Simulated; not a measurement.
# Te6Cs2Sb, HSE06: a self-consistent calculation at fixed positions

Program: an electronic-structure code (development build), plane waves with its own PAW datasets. The cell is a known structure type with other elements put in, at an estimated volume. It was generated, and needn't be a real material.

## Input

Lengths are in Å, energies in eV and positions fractional. Keys for the starting density, mixing and convergence are left out.

```yaml
crystal:
  lattice:
    - [0.0, 5.534129, 5.534129]
    - [5.534129, 0.0, 5.534129]
    - [5.534129, 5.534129, 0.0]
  atoms:
    - { symbol: Te, position: [0.75, 0.25, 0.25] }
    - { symbol: Te, position: [0.25, 0.75, 0.25] }
    - { symbol: Te, position: [0.25, 0.75, 0.75] }
    - { symbol: Te, position: [0.75, 0.25, 0.75] }
    - { symbol: Te, position: [0.25, 0.25, 0.75] }
    - { symbol: Te, position: [0.75, 0.75, 0.25] }
    - { symbol: Cs, position: [0.25, 0.25, 0.25] }
    - { symbol: Cs, position: [0.75, 0.75, 0.75] }
    - { symbol: Sb, position: [0.0, 0.0, 0.0] }
kpoints:
  mp_grid: { grid: [2, 2, 2], shift: [0, 0, 0] }
magnetization:
  spin_polarized: false
scf:
  occupations: { method: fermi_dirac }
hamiltonian:
  pseudopotentials: { kind: paw }
  xc: hse06
basis:
  ecutwfc: 420
```

## Result

The hybrid ran on the mesh above. Its free energy and density were then corrected to a 3×3×3 mesh, by adding the change that a PBE run showed between the two meshes.

- Free energy: -59746.6218 eV per cell, -6638.5135 eV per atom (its zero depends on the PAW datasets)
- Valence electrons: 129
- k-points at the start of the run: 3
- Spin: not polarised

Electrons near each atom are the smooth valence density's integral over a sphere (radii in Å: Te 1.40, Cs 1.40, Sb 1.40). The spheres may overlap, only waves up to 11 Å⁻¹ are summed, and the values aren't ionic charges.

| Atom | Electrons |
|---|---|
| Te 1 | 13.99 |
| Te 2 | 13.99 |
| Te 3 | 13.99 |
| Te 4 | 13.99 |
| Te 5 | 13.99 |
| Te 6 | 13.99 |
| Cs 7 | 6.70 |
| Cs 8 | 6.70 |
| Sb 9 | 13.21 |

Long-wave Fourier components of the smooth valence density, as its integral over the cell times exp(-iG·r), in electrons:

| h k l | d, Å | Re | Im |
|---|---|---|---|
| 0 1 0 | 6.390 | 13.0 | 0.00 |
| 1 0 0 | 6.390 | 13.0 | 0.00 |
| 1 1 1 | 6.390 | 13.0 | 0.00 |
| 0 0 1 | 6.390 | 13.0 | 0.00 |
| 0 1 1 | 5.534 | 26.5 | 0.00 |
| 1 0 1 | 5.534 | 26.5 | 0.00 |
| 1 1 0 | 5.534 | 26.5 | 0.00 |
| 1 -1 0 | 3.913 | -3.26 | 0.00 |
| 0 1 -1 | 3.913 | -3.26 | 0.00 |
| 1 0 -1 | 3.913 | -3.26 | 0.00 |
| 1 1 2 | 3.913 | -3.26 | 0.00 |
| 1 2 1 | 3.913 | -3.26 | 0.00 |
| 2 1 1 | 3.913 | -3.26 | 0.00 |
| 0 2 1 | 3.337 | 9.60 | 0.00 |

This state isn't known to be the ground state.
